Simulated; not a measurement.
# TmGa2Ru2, r2SCAN: a self-consistent calculation at fixed positions

Program: an electronic-structure code (development build), plane waves with its own PAW datasets. The cell is a known structure type with other elements put in, at an estimated volume. It was generated, and needn't be a real material.

## Input

Lengths are in Å, energies in eV and positions fractional. Keys for the starting density, mixing and convergence are left out.

```yaml
crystal:
  lattice:
    - [0.0, 4.139733, 0.0]
    - [4.139733, 0.0, 0.0]
    - [2.069866, 2.069866, -4.828902]
  atoms:
    - { symbol: Tm, position: [0.0, 0.0, 0.0] }
    - { symbol: Ga, position: [0.375, 0.375, 0.25] }
    - { symbol: Ga, position: [0.625, 0.625, 0.75] }
    - { symbol: Ru, position: [0.75, 0.25, 0.5] }
    - { symbol: Ru, position: [0.25, 0.75, 0.5] }
kpoints:
  mp_grid: { grid: [5, 5, 4], shift: [0.5, 0.5, 0.5] }
magnetization:
  spin_polarized: false
scf:
  occupations: { method: fermi_dirac }
  lower_state_search: standard
hamiltonian:
  pseudopotentials: { kind: paw }
  xc: r2scan
basis:
  ecutwfc: 500
```

## Result

- Free energy: -32285.5827 eV per cell, -6457.1165 eV per atom (its zero depends on the PAW datasets)
- Energy extrapolated to zero smearing: -32285.3839 eV per cell
- Valence electrons: 81
- k-points at the start of the run: 50 (the crystal's symmetry wasn't imposed)
- Spin: not polarised

Electrons near each atom are the smooth valence density's integral over a sphere (radii in Å: Tm 1.40, Ga 1.40, Ru 1.40). The spheres may overlap, only waves up to 11 Å⁻¹ are summed, and the values aren't ionic charges.

| Atom | Electrons |
|---|---|
| Tm 1 | 20.91 |
| Ga 2 | 12.87 |
| Ga 3 | 12.87 |
| Ru 4 | 15.46 |
| Ru 5 | 15.46 |

Long-wave Fourier components of the smooth valence density, as its integral over the cell times exp(-iG·r), in electrons:

| h k l | d, Å | Re | Im |
|---|---|---|---|
| 0 0 1 | 4.829 | -6.87 | 0.00 |
| 0 1 0 | 3.805 | 3.28 | 0.00 |
| 1 0 0 | 3.805 | 3.27 | 0.00 |
| 0 1 1 | 3.805 | 3.28 | 0.00 |
| 1 0 1 | 3.805 | 3.27 | 0.00 |
| 1 -1 0 | 2.927 | 14.6 | 0.00 |
| 1 1 1 | 2.927 | 14.6 | 0.00 |
| 0 1 -1 | 2.541 | 25.8 | 0.00 |
| 1 0 -1 | 2.541 | 25.8 | 0.00 |
| 0 1 2 | 2.541 | 25.8 | 0.00 |
| 1 0 2 | 2.541 | 25.8 | 0.00 |
| 1 1 0 | 2.503 | 30.0 | 0.00 |
| 1 -1 1 | 2.503 | 30.0 | 0.00 |
| 1 -1 -1 | 2.503 | 30.0 | 0.00 |

This state isn't known to be the ground state.
